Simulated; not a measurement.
# Sr2InTaO6, PBEsol: a self-consistent calculation at fixed positions

Program: an electronic-structure code (development build), plane waves with its own PAW datasets. The cell is strained, with displaced atoms. It was generated, and needn't be a real material.

## Input

Lengths are in Å, energies in eV and positions fractional. Keys for the starting density, mixing and convergence are left out.

```yaml
crystal:
  lattice:
    - [-0.049404, 4.144548, 4.14248]
    - [4.024389, 0.007132, 4.085944]
    - [4.053175, 4.116798, -0.021654]
  atoms:
    - { symbol: Sr, position: [0.266113, 0.277565, 0.235714] }
    - { symbol: Sr, position: [0.792166, 0.685857, 0.753909] }
    - { symbol: In, position: [0.001831, 0.014029, 0.973677] }
    - { symbol: Ta, position: [0.473648, 0.524524, 0.485462] }
    - { symbol: O, position: [0.746589, 0.235236, 0.279055] }
    - { symbol: O, position: [0.255671, 0.757149, 0.248501] }
    - { symbol: O, position: [0.273699, 0.754887, 0.732869] }
    - { symbol: O, position: [0.735422, 0.271809, 0.754387] }
    - { symbol: O, position: [0.267261, 0.234096, 0.775732] }
    - { symbol: O, position: [0.745778, 0.75264, 0.267085] }
kpoints:
  mp_grid: { grid: [4, 4, 4], shift: [0.5, 0.5, 0.5] }
magnetization:
  spin_polarized: false
scf:
  occupations: { method: methfessel_paxton, width: 0.0178 }
  lower_state_search: "off"
hamiltonian:
  pseudopotentials: { kind: paw }
  xc: pbesol
basis:
  ecutwfc: 420
```

## Result

- Free energy: -25691.9939 eV per cell, -2569.1994 eV per atom (its zero depends on the PAW datasets)
- Energy extrapolated to zero smearing: -25691.9939 eV per cell
- Valence electrons: 82
- k-points at the start of the run: 32
- Spin: not polarised

Electrons near each atom are the smooth valence density's integral over a sphere (radii in Å: Sr 1.40, In 1.40, Ta 1.40, O 0.95). The spheres may overlap, only waves up to 11 Å⁻¹ are summed, and the values aren't ionic charges.

| Atom | Electrons |
|---|---|
| Sr 1 | 7.98 |
| Sr 2 | 8.01 |
| In 3 | 12.05 |
| Ta 4 | 11.80 |
| O 5 | 5.67 |
| O 6 | 5.74 |
| O 7 | 5.75 |
| O 8 | 5.69 |
| O 9 | 5.70 |
| O 10 | 5.66 |

Long-wave Fourier components of the smooth valence density, as the integral over the cell of the density times exp(-iG·r), in electrons:

| h k l | d, Å | Re | Im |
|---|---|---|---|
| 1 0 0 | 4.791 | -0.48 | -1.63 |
| 0 0 1 | 4.749 | 0.26 | 0.89 |
| 1 1 1 | 4.715 | 2.39 | -0.25 |
| 0 1 0 | 4.704 | -2.35 | 0.09 |
| 1 0 1 | 4.127 | 15.5 | 2.39 |
| 1 1 0 | 4.124 | 16.0 | -0.99 |
| 0 1 1 | 4.063 | 16.1 | -3.58 |
| 2 1 1 | 2.930 | 13.3 | 0.90 |
| 1 0 -1 | 2.922 | 13.5 | -3.05 |
| 0 1 -1 | 2.905 | 12.5 | -2.94 |
| 1 -1 0 | 2.902 | 12.2 | -0.85 |
| 1 1 2 | 2.888 | 12.9 | 2.19 |
| 1 2 1 | 2.867 | 12.3 | -0.12 |
| 2 1 0 | 2.504 | 0.38 | -1.71 |

This state isn't known to be the ground state.
